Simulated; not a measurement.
# ScTiO3, a composed functional: a self-consistent calculation at fixed positions

Program: an electronic-structure code (development build), plane waves with its own PAW datasets. The cell is a known structure type with other elements put in, at an estimated volume. It was generated, and needn't be a real material.

## Input

Lengths are in Å, energies in eV and positions fractional. Keys for the starting density, mixing and convergence are left out.

```yaml
crystal:
  lattice:
    - [3.6687433, 0.0, 0.0]
    - [0.00928137, 3.66873428, 0.0]
    - [0.00928137, 0.00926234, 3.66871525]
  atoms:
    - { symbol: Sc, position: [0.0, 0.0, 0.0] }
    - { symbol: Ti, position: [0.487, 0.487, 0.487], spin: 1.0 }
    - { symbol: O, position: [0.5092, 0.5092, 0.0189] }
    - { symbol: O, position: [0.0189, 0.5092, 0.5092] }
    - { symbol: O, position: [0.5092, 0.0189, 0.5092] }
kpoints:
  mp_grid: { grid: [3, 3, 3], shift: [0, 0, 0] }
magnetization:
  spin_polarized: true
scf:
  occupations: { method: fermi_dirac, width: 0.0386 }
  lower_state_search: full
hamiltonian:
  pseudopotentials: { kind: paw }
  xc: { exchange: pbe, correlation: pbe, exx: { coeff: 0.14 } }
basis:
  ecutwfc: 420
```

## Result

- Free energy: -6342.4596 eV per cell, -1268.4919 eV per atom (its zero depends on the PAW datasets)
- Energy extrapolated to zero smearing: -6342.4595 eV per cell
- Valence electrons: 41
- Spin: collinear
- Total spin moment of the cell: about 0.2 μB

Electrons near each atom are the smooth valence density's integral over a sphere (radii in Å: Sc 1.40, Ti 1.40, O 0.95). The spheres may overlap, only waves up to 11 Å⁻¹ are summed, and the values aren't ionic charges. The spin moments are the program's own, from other spheres that don't overlap.

| Atom | Electrons | Spin moment, μB |
|---|---|---|
| Sc 1 | 9.30 | 0.14 |
| Ti 2 | 13.89 | 0.00 |
| O 3 | 5.89 | 0.00 |
| O 4 | 5.89 | -0.01 |
| O 5 | 5.89 | 0.00 |

Long-wave Fourier components of the smooth valence density, as the integral over the cell of the density times exp(-iG·r), in electrons:

| h k l | d, Å | Re | Im |
|---|---|---|---|
| 1 0 0 | 3.669 | -6.12 | -0.69 |
| 0 0 1 | 3.669 | -6.09 | -0.69 |
| 0 1 0 | 3.669 | -6.09 | -0.69 |
| 1 1 0 | 2.598 | 7.87 | 2.04 |
| 0 1 1 | 2.598 | 7.89 | 2.04 |
| 1 0 1 | 2.598 | 7.87 | 2.04 |
| 1 0 -1 | 2.591 | 7.84 | 0.00 |
| 1 -1 0 | 2.591 | 7.84 | 0.00 |
| 0 1 -1 | 2.591 | 7.86 | 0.00 |
| 1 1 1 | 2.123 | 9.09 | -3.60 |
| 1 1 -1 | 2.116 | 9.14 | -1.21 |
| 1 -1 1 | 2.116 | 9.14 | -1.21 |
| 1 -1 -1 | 2.116 | 9.14 | 1.21 |
| 2 0 0 | 1.834 | 15.7 | -0.58 |

This state isn't known to be the ground state. A hybrid can settle in a wrong state on a partly filled d or f shell, so these values are doubtful.
